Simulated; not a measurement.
# FCd, a composed functional: a self-consistent calculation at fixed positions

Program: an electronic-structure code (development build), plane waves with its own PAW datasets. The system is an isolated atom, molecule or cluster in a periodic box.

## Input

Lengths are in Å, energies in eV and positions fractional. Keys for the starting density, mixing and convergence are left out.

```yaml
crystal:
  lattice:
    - [10.28982, 0.0, 0.0]
    - [0.0, 11.126658, 0.0]
    - [0.0, 0.0, 11.996095]
  atoms:
    - { symbol: F, position: [0.248373, 0.875101, 0.569473] }
    - { symbol: Cd, position: [0.125879, 0.029106, 0.629911] }
kpoints:
  mp_grid: { grid: [1, 1, 1], shift: [0.0, 0.0, 0.0] }
magnetization:
  spin_polarized: false
scf:
  occupations: { method: fermi_dirac }
  lower_state_search: "off"
hamiltonian:
  pseudopotentials: { kind: paw }
  xc:
    exchange: { pbe: { weight: 1.0, kappa: 1.036, mu: 0.2154 } }
    correlation: pbesol
basis:
  ecutwfc: 420
```

## Result

- Free energy: -9072.2883 eV per cell, -4536.1442 eV per atom (its zero depends on the PAW datasets)
- Energy extrapolated to zero smearing: -9072.2190 eV per cell
- Valence electrons: 27
- k-points at the start of the run: 1
- Spin: not polarised

Electrons near each atom are the smooth valence density's integral over a sphere (radii in Å: F 0.96, Cd 1.40). The spheres may overlap, only waves up to 11 Å⁻¹ are summed, and the values aren't ionic charges.

| Atom | Electrons |
|---|---|
| F 1 | 6.56 |
| Cd 2 | 18.46 |

Long-wave Fourier components of the smooth valence density, as its integral over the cell times exp(-iG·r), in electrons:

| h k l | d, Å | Re | Im |
|---|---|---|---|
| 0 0 1 | 11.996 | -19.6 | 17.0 |
| 0 1 0 | 11.127 | 23.7 | 1.68 |
| 1 0 0 | 10.290 | 13.3 | -20.6 |
| 0 1 1 | 8.158 | -16.6 | 13.1 |
| 0 1 -1 | 8.158 | -17.3 | -17.6 |
| 1 0 1 | 7.810 | 3.59 | 24.8 |
| 1 0 -1 | 7.810 | -21.4 | 5.91 |
| 1 1 0 | 7.554 | 15.3 | -20.1 |
| 1 -1 0 | 7.554 | 10.0 | -15.4 |
| 1 1 1 | 6.393 | 1.46 | 23.9 |
| 1 1 -1 | 6.393 | -24.1 | 5.10 |
| 1 -1 1 | 6.393 | 3.86 | 20.0 |
| 1 -1 -1 | 6.393 | -15.0 | 2.82 |
| 0 0 2 | 5.998 | 3.30 | -22.8 |

This state isn't known to be the ground state.
